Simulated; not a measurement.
# Mn2, PBEsol: a self-consistent calculation at fixed positions

Program: an electronic-structure code (development build), plane waves with its own PAW datasets. The cell is a known structure type with other elements put in, at an estimated volume. It was generated, and needn't be a real material.

## Input

Lengths are in Å, energies in eV and positions fractional. Keys for the starting density, mixing and convergence are left out.

```yaml
crystal:
  lattice:
    - [3.6815146, 1.84953525, 1.70474158]
    - [1.79714003, 3.67446516, 1.77957659]
    - [1.85925892, 1.76335829, 3.57438942]
  atoms:
    - { symbol: Mn, position: [0.98079191, 0.990170694, 0.035260004], spin: 2.57, spin_axis: [0.0, 0.0, 1.0] }
    - { symbol: Mn, position: [0.503506775, 0.496301645, 0.512154491], spin: 2.57, spin_axis: [0.29434, 0.0, -0.9557] }
kpoints:
  mp_grid: { grid: [8, 8, 8], shift: [0.0, 0.0, 0.5] }
magnetization:
  noncollinear: true
  spin_orbit: false
scf:
  occupations: { method: fermi_dirac }
hamiltonian:
  pseudopotentials: { kind: paw }
  xc: pbesol
basis:
  ecutwfc: 420
```

## Result

The moments were held by a constraint that the input above leaves out: spin_locking {"lock_directions": true}.

- Free energy: -7737.0564 eV per cell, -3868.5282 eV per atom (its zero depends on the PAW datasets)
- Energy extrapolated to zero smearing: -7736.9994 eV per cell
- Valence electrons: 30
- k-points at the start of the run: 256
- Spin: spinor wavefunctions
- Total spin moment of the cell: about (0.5, 0.0, 0.1) μB

Electrons near each atom are the smooth valence density's integral over a sphere (radii in Å: Mn 1.40). The spheres may overlap, only waves up to 11 Å⁻¹ are summed, and the values aren't ionic charges. The spin moments are the program's own, under a smooth weight round each atom that overlaps its neighbours', so an atom can show some of a neighbour's spin and they needn't add up to the total.

| Atom | Electrons | Spin moment (x, y, z), μB |
|---|---|---|
| Mn 1 | 14.78 | 0.01, 0.00, 1.51 |
| Mn 2 | 14.78 | 0.45, 0.00, -1.44 |

Long-wave Fourier components of the smooth valence density, as its integral over the cell times exp(-iG·r), in electrons:

| h k l | d, Å | Re | Im |
|---|---|---|---|
| 1 1 1 | 4.172 | 0.03 | 0.44 |
| 0 1 0 | 2.244 | -0.01 | 0.32 |
| 1 0 0 | 2.235 | -0.06 | 1.18 |
| 0 0 1 | 2.217 | -0.18 | -1.18 |
| 1 1 0 | 2.148 | 15.8 | 1.45 |
| 1 0 1 | 2.128 | 15.7 | -1.57 |
| 0 1 1 | 2.121 | 15.6 | -1.67 |
| 2 2 2 | 2.086 | 15.4 | -1.76 |
| 1 2 1 | 1.853 | 13.6 | -0.20 |
| 2 1 1 | 1.848 | 13.5 | -0.11 |
| 1 1 2 | 1.810 | 13.0 | -2.71 |
| 2 2 1 | 1.703 | -0.05 | 1.33 |
| 2 1 2 | 1.672 | 0.03 | 0.20 |
| 1 2 2 | 1.668 | -0.07 | -0.41 |
